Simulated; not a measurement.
# V2F6K2, PBE: a self-consistent calculation at fixed positions

Program: an electronic-structure code (development build), plane waves with its own PAW datasets. The cell is strained, with displaced atoms. It was generated, and needn't be a real material.

## Input

Lengths are in Å, energies in eV and positions fractional. Keys for the starting density, mixing and convergence are left out.

```yaml
crystal:
  lattice:
    - [4.181219, -0.104973, -4.181724]
    - [-0.069276, 4.11349, 0.035697]
    - [4.156491, -0.033579, 4.156996]
  atoms:
    - { symbol: V, position: [0.999197, 0.516706, 0.465654] }
    - { symbol: V, position: [0.497348, 0.517621, 0.998979] }
    - { symbol: F, position: [0.238423, 0.478499, 0.246073] }
    - { symbol: F, position: [0.759935, 0.495523, 0.772096] }
    - { symbol: F, position: [0.251856, 0.524165, 0.783515] }
    - { symbol: F, position: [0.722374, 0.484341, 0.273553] }
    - { symbol: F, position: [0.996177, 0.984436, 0.475579] }
    - { symbol: F, position: [0.534064, 0.007257, 0.009139] }
    - { symbol: K, position: [0.003334, 0.037967, 0.976726] }
    - { symbol: K, position: [0.478014, 0.993075, 0.479002] }
kpoints:
  mp_grid: { grid: [3, 5, 3], shift: [0.0, 0.5, 0.0] }
magnetization:
  spin_polarized: false
scf:
  occupations: { method: fermi_dirac }
  lower_state_search: "off"
hamiltonian:
  pseudopotentials: { kind: paw }
  xc: pbe
basis:
  ecutwfc: 420
```

## Result

- Free energy: -13756.6263 eV per cell, -1375.6626 eV per atom (its zero depends on the PAW datasets)
- Energy extrapolated to zero smearing: -13756.3833 eV per cell
- Valence electrons: 86
- k-points at the start of the run: 23
- Spin: not polarised

Electrons near each atom are the smooth valence density's integral over a sphere (radii in Å: V 1.40, F 0.96, K 1.40). The spheres may overlap, only waves up to 11 Å⁻¹ are summed, and the values aren't ionic charges.

| Atom | Electrons |
|---|---|
| V 1 | 12.48 |
| V 2 | 12.48 |
| F 3 | 6.75 |
| F 4 | 6.70 |
| F 5 | 6.73 |
| F 6 | 6.73 |
| F 7 | 6.73 |
| F 8 | 6.72 |
| K 9 | 7.85 |
| K 10 | 7.84 |

Long-wave Fourier components of the smooth valence density, as its integral over the cell times exp(-iG·r), in electrons:

| h k l | d, Å | Re | Im |
|---|---|---|---|
| 1 0 0 | 5.911 | -0.09 | 0.22 |
| 0 0 1 | 5.878 | 1.84 | -3.73 |
| 1 0 -1 | 4.169 | -19.0 | 0.31 |
| 1 0 1 | 4.167 | -19.4 | 0.09 |
| 0 1 0 | 4.111 | -19.6 | 0.56 |
| 1 -1 0 | 3.433 | -0.63 | 1.36 |
| 0 1 -1 | 3.387 | -0.03 | -2.86 |
| 0 1 1 | 3.351 | -3.09 | -1.29 |
| 1 1 0 | 3.320 | 1.15 | -0.17 |
| 1 -1 1 | 2.977 | 14.8 | 6.86 |
| 2 0 0 | 2.955 | 15.4 | -2.34 |
| 1 -1 -1 | 2.953 | 15.2 | 5.43 |
| 0 0 2 | 2.939 | 15.0 | 12.4 |
| 1 1 -1 | 2.903 | 14.2 | -2.91 |

This state isn't known to be the ground state.
